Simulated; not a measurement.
# Co3SmB2, PBE with spin-orbit coupling: a self-consistent calculation at fixed positions

Program: an electronic-structure code (development build), plane waves with its own PAW datasets. The cell matches entry 1540132 of the Crystallography Open Database, at 0.994 times its volume per atom.

## Input

Lengths are in Å, energies in eV and positions fractional. Keys for the starting density, mixing and convergence are left out.

```yaml
crystal:
  lattice:
    - [5.10025556, 0.0, 0.0]
    - [-2.55012778, 4.41695107, 0.0]
    - [0.0, 0.0, 2.98928873]
  atoms:
    - { symbol: Co, position: [0.5, 0.0, 0.5], spin: 3, spin_axis: [0.77017, -0.23637, -0.59242] }
    - { symbol: Co, position: [0.5, 0.5, 0.5], spin: 3, spin_axis: [0.77017, -0.23637, -0.59242] }
    - { symbol: Co, position: [0.0, 0.5, 0.5], spin: 3, spin_axis: [0.77017, -0.23637, -0.59242] }
    - { symbol: Sm, position: [0.0, 0.0, 0.0], spin: 5, spin_axis: [0.77017, -0.23637, -0.59242] }
    - { symbol: B, position: [0.3333, 0.6667, 0.0] }
    - { symbol: B, position: [0.6666, 0.3333, 0.0] }
kpoints:
  mp_grid: { grid: [4, 4, 6], shift: [0.0, 0.0, 0.5] }
magnetization:
  noncollinear: true
  spin_orbit: true
scf:
  occupations: { method: fermi_dirac }
hamiltonian:
  pseudopotentials: { kind: paw_fr }
  xc: pbe
basis:
  ecutwfc: 420
```

## Result

- Free energy: -23946.3884 eV per cell, -3991.0647 eV per atom (its zero depends on the PAW datasets)
- Energy extrapolated to zero smearing: -23946.2147 eV per cell
- Valence electrons: 73
- k-points at the start of the run: 96
- Spin: spinor wavefunctions
- Total spin moment of the cell: about (0.0, 0.0, -4.7) μB

Electrons near each atom are the smooth valence density's integral over a sphere (radii in Å: Co 1.39, Sm 1.40, B 1.15). The spheres may overlap, only waves up to 11 Å⁻¹ are summed, and the values aren't ionic charges. The spin moments are the program's own, under a smooth weight round each atom that overlaps its neighbours', so an atom can show some of a neighbour's spin and they needn't add up to the total.

| Atom | Electrons | Spin moment (x, y, z), μB |
|---|---|---|
| Co 1 | 17.27 | 0.00, 0.00, 0.26 |
| Co 2 | 17.27 | 0.00, 0.00, 0.27 |
| Co 3 | 17.27 | 0.00, 0.00, 0.27 |
| Sm 4 | 13.87 | 0.00, -0.01, -5.04 |
| B 5 | 2.94 | 0.00, 0.00, 0.02 |
| B 6 | 2.94 | 0.00, 0.00, 0.02 |

Long-wave Fourier components of the smooth valence density, as its integral over the cell times exp(-iG·r), in electrons:

| h k l | d, Å | Re | Im |
|---|---|---|---|
| 0 1 0 | 4.417 | -5.06 | 0.00 |
| 1 0 0 | 4.417 | -5.06 | 0.00 |
| 1 -1 0 | 4.417 | -5.06 | 0.00 |
| 0 0 1 | 2.989 | -26.3 | 0.00 |
| 1 1 0 | 2.550 | -2.29 | 0.00 |
| 1 -2 0 | 2.550 | -2.29 | 0.00 |
| 2 -1 0 | 2.550 | -2.29 | 0.00 |
| 0 1 1 | 2.476 | 17.3 | 0.00 |
| 0 1 -1 | 2.476 | 17.3 | 0.00 |
| 1 0 1 | 2.476 | 17.3 | 0.00 |
| 1 0 -1 | 2.476 | 17.3 | 0.00 |
| 1 -1 1 | 2.476 | 17.3 | 0.00 |
| 1 -1 -1 | 2.476 | 17.3 | 0.00 |
| 0 2 0 | 2.208 | 36.3 | 0.00 |

This state isn't known to be the ground state. An open f shell has many self-consistent states, and a run often ends in a higher one.
